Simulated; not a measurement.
# Be2Li2P2, PBE: a self-consistent calculation at fixed positions

Program: an electronic-structure code (development build), plane waves with its own PAW datasets. The cell is strained, with displaced atoms. It was generated, and needn't be a real material.

## Input

Lengths are in Å, energies in eV and positions fractional. Keys for the starting density, mixing and convergence are left out.

```yaml
crystal:
  lattice:
    - [3.619977, 0.099825, -0.009925]
    - [0.099825, 3.761372, 0.04689]
    - [-0.016551, 0.078197, 5.93317]
  atoms:
    - { symbol: Be, position: [0.974584, 0.010062, 0.984648] }
    - { symbol: Be, position: [0.552868, 0.503021, 0.980177] }
    - { symbol: Li, position: [0.502858, 0.010853, 0.66161] }
    - { symbol: Li, position: [0.942883, 0.507397, 0.319776] }
    - { symbol: P, position: [0.469335, 0.996858, 0.219364] }
    - { symbol: P, position: [0.963329, 0.49531, 0.783828] }
kpoints:
  mp_grid: { grid: [5, 5, 3], shift: [0.0, 0.0, 0.5] }
magnetization:
  spin_polarized: false
scf:
  occupations: { method: fermi_dirac }
  lower_state_search: "off"
hamiltonian:
  pseudopotentials: { kind: paw }
  xc: pbe
basis:
  ecutwfc: 420
```

## Result

- Free energy: -2109.0925 eV per cell, -351.5154 eV per atom (its zero depends on the PAW datasets)
- Energy extrapolated to zero smearing: -2109.0920 eV per cell
- Valence electrons: 20
- k-points at the start of the run: 38
- Spin: not polarised

Electrons near each atom are the smooth valence density's integral over a sphere (radii in Å: Be 1.31, Li 1.40, P 1.39). The spheres may overlap, only waves up to 11 Å⁻¹ are summed, and the values aren't ionic charges.

| Atom | Electrons |
|---|---|
| Be 1 | 2.18 |
| Be 2 | 2.34 |
| Li 3 | 2.76 |
| Li 4 | 2.77 |
| P 5 | 4.64 |
| P 6 | 4.87 |

Long-wave Fourier components of the smooth valence density, as the integral over the cell of the density times exp(-iG·r), in electrons:

| h k l | d, Å | Re | Im |
|---|---|---|---|
| 0 0 1 | 5.932 | 2.08 | 0.13 |
| 0 1 0 | 3.756 | -0.04 | -0.11 |
| 1 0 0 | 3.616 | -0.12 | 1.34 |
| 0 1 1 | 3.211 | 0.06 | -0.89 |
| 0 1 -1 | 3.137 | -0.55 | 0.69 |
| 1 0 -1 | 3.097 | 0.63 | -0.53 |
| 1 0 1 | 3.079 | 0.03 | 0.58 |
| 0 0 2 | 2.966 | -4.21 | 0.08 |
| 1 1 0 | 2.679 | -5.31 | -1.22 |
| 1 -1 0 | 2.537 | -4.84 | -1.25 |
| 1 1 1 | 2.454 | 1.19 | 0.00 |
| 1 1 -1 | 2.429 | 2.13 | -0.16 |
| 0 1 2 | 2.358 | 0.21 | -3.49 |
| 1 -1 -1 | 2.352 | 1.99 | 0.18 |

This state isn't known to be the ground state.
